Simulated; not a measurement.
# Mn2C2O6, a composed functional: a self-consistent calculation at fixed positions

Program: an electronic-structure code (development build), plane waves with its own PAW datasets. The cell is a slab in vacuum. It was generated, and needn't be a real material.

## Input

Lengths are in Å, energies in eV and positions fractional. Keys for the starting density, mixing and convergence are left out.

```yaml
crystal:
  lattice:
    - [5.973133, 0.0, 0.0]
    - [-1.85979, -8.120848, 0.0]
    - [0.0, 0.0, 9.759011]
  atoms:
    - { symbol: Mn, position: [0.924337, 0.179288, 0.087628], spin: 4.5 }
    - { symbol: Mn, position: [0.351998, 0.929416, 0.196629], spin: 4.5 }
    - { symbol: C, position: [0.735005, 0.808637, 0.025463] }
    - { symbol: C, position: [0.136279, 0.538564, 0.140283] }
    - { symbol: O, position: [0.712489, 0.6676, 0.08793] }
    - { symbol: O, position: [0.674704, 0.935038, 0.082377] }
    - { symbol: O, position: [0.651004, 0.303306, 0.141602] }
    - { symbol: O, position: [0.161328, 0.678542, 0.074296] }
    - { symbol: O, position: [0.182429, 0.426086, 0.082462] }
    - { symbol: O, position: [0.211723, 0.058572, 0.043258] }
kpoints:
  mp_grid: { grid: [3, 3, 1], shift: [0.5, 0.0, 0.0] }
magnetization:
  spin_polarized: true
scf:
  occupations: { method: gaussian, width: 0.0952 }
hamiltonian:
  pseudopotentials: { kind: paw }
  xc:
    exchange: { pbe: { weight: 1.0, kappa: 1.282, mu: 0.1451 } }
    correlation: pbe
basis:
  ecutwfc: 420
```

## Result

- Free energy: -11601.2692 eV per cell, -1160.1269 eV per atom (its zero depends on the PAW datasets)
- Energy extrapolated to zero smearing: -11601.2546 eV per cell
- Valence electrons: 74
- k-points at the start of the run: 5
- Spin: collinear
- Total spin moment of the cell: about 0.0 μB

Electrons near each atom are the smooth valence density's integral over a sphere (radii in Å: Mn 1.40, C 1.06, O 0.95). The spheres may overlap, only waves up to 11 Å⁻¹ are summed, and the values aren't ionic charges. The spin moments are the program's own, from other spheres that don't overlap.

| Atom | Electrons | Spin moment, μB |
|---|---|---|
| Mn 1 | 13.72 | -3.87 |
| Mn 2 | 13.67 | 3.98 |
| C 3 | 4.78 | -0.15 |
| C 4 | 5.35 | -0.10 |
| O 5 | 5.72 | -0.08 |
| O 6 | 5.85 | -0.05 |
| O 7 | 5.26 | 0.79 |
| O 8 | 5.76 | -0.10 |
| O 9 | 5.99 | -0.04 |
| O 10 | 5.40 | 0.20 |

Long-wave Fourier components of the smooth valence density, as the integral over the cell of the density times exp(-iG·r), in electrons:

| h k l | d, Å | Re | Im |
|---|---|---|---|
| 0 0 1 | 9.759 | 52.9 | -41.9 |
| 0 1 0 | 8.121 | 14.5 | -0.10 |
| 0 1 1 | 6.242 | 7.69 | -11.0 |
| 0 1 -1 | 6.242 | 7.55 | 7.79 |
| 1 0 0 | 5.822 | 5.01 | -4.07 |
| 1 -1 0 | 5.329 | -11.6 | 9.32 |
| 1 0 1 | 5.000 | 3.42 | 2.25 |
| 1 0 -1 | 5.000 | 13.5 | -0.46 |
| 0 0 2 | 4.880 | 12.9 | -49.6 |
| 1 -1 1 | 4.677 | -0.21 | 24.4 |
| 1 -1 -1 | 4.677 | -4.31 | -2.14 |
| 1 1 0 | 4.299 | -1.45 | -12.0 |
| 0 1 2 | 4.183 | -5.70 | -8.53 |
| 0 1 -2 | 4.183 | 0.78 | 3.58 |

This state isn't known to be the ground state.
